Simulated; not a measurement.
# NbCrF6, PBE: a self-consistent calculation at fixed positions

Program: an electronic-structure code (development build), plane waves with its own PAW datasets. The cell matches entry 4030623 of the Crystallography Open Database, at 0.978 times its volume per atom.

## Input

Lengths are in Å, energies in eV and positions fractional. Keys for the starting density, mixing and convergence are left out.

```yaml
crystal:
  lattice:
    - [0.0, 5.499986, 0.0]
    - [5.499986, 0.0, 0.0]
    - [2.749993, 2.749993, -4.195821]
  atoms:
    - { symbol: Nb, position: [0.0, 0.0, 0.0] }
    - { symbol: Cr, position: [0.5, 0.5, 0.0] }
    - { symbol: F, position: [0.244, 0.244, 0.0] }
    - { symbol: F, position: [0.244, 0.756, 0.0] }
    - { symbol: F, position: [0.756, 0.756, 0.0] }
    - { symbol: F, position: [0.756, 0.244, 0.0] }
    - { symbol: F, position: [0.216, 0.216, 0.568] }
    - { symbol: F, position: [0.784, 0.784, 0.432] }
kpoints:
  mp_grid: { grid: [4, 4, 4], shift: [0.0, 0.0, 0.0] }
magnetization:
  spin_polarized: false
scf:
  occupations: { method: cold, width: 0.0143 }
  lower_state_search: "off"
hamiltonian:
  pseudopotentials: { kind: paw }
  xc: pbe
basis:
  ecutwfc: 420
```

## Result

- Free energy: -12782.0358 eV per cell, -1597.7545 eV per atom (its zero depends on the PAW datasets)
- Energy extrapolated to zero smearing: -12782.0355 eV per cell
- Valence electrons: 69
- k-points at the start of the run: 13
- Spin: not polarised

Electrons near each atom are the smooth valence density's integral over a sphere (radii in Å: Nb 1.40, Cr 1.40, F 0.96). The spheres may overlap, only waves up to 11 Å⁻¹ are summed, and the values aren't ionic charges.

| Atom | Electrons |
|---|---|
| Nb 1 | 12.96 |
| Cr 2 | 13.42 |
| F 3 | 6.79 |
| F 4 | 6.79 |
| F 5 | 6.79 |
| F 6 | 6.79 |
| F 7 | 6.80 |
| F 8 | 6.80 |

Long-wave Fourier components of the smooth valence density, as its integral over the cell times exp(-iG·r), in electrons:

| h k l | d, Å | Re | Im |
|---|---|---|---|
| 0 1 0 | 4.600 | 1.48 | 0.00 |
| 0 1 1 | 4.600 | 1.48 | 0.00 |
| 1 0 0 | 4.600 | 1.48 | 0.00 |
| 1 0 1 | 4.600 | 1.48 | 0.00 |
| 0 0 1 | 4.196 | 33.3 | 0.00 |
| 1 1 1 | 3.889 | 31.2 | 0.00 |
| 1 -1 0 | 3.889 | 31.2 | 0.00 |
| 1 1 0 | 2.852 | 5.77 | 0.00 |
| 1 1 2 | 2.852 | 5.77 | 0.00 |
| 1 -1 1 | 2.852 | 5.77 | 0.00 |
| 1 -1 -1 | 2.852 | 5.77 | 0.00 |
| 0 2 1 | 2.750 | 4.58 | 0.00 |
| 2 0 1 | 2.750 | 4.58 | 0.00 |
| 0 1 2 | 2.493 | -7.99 | 0.00 |

This state isn't known to be the ground state.
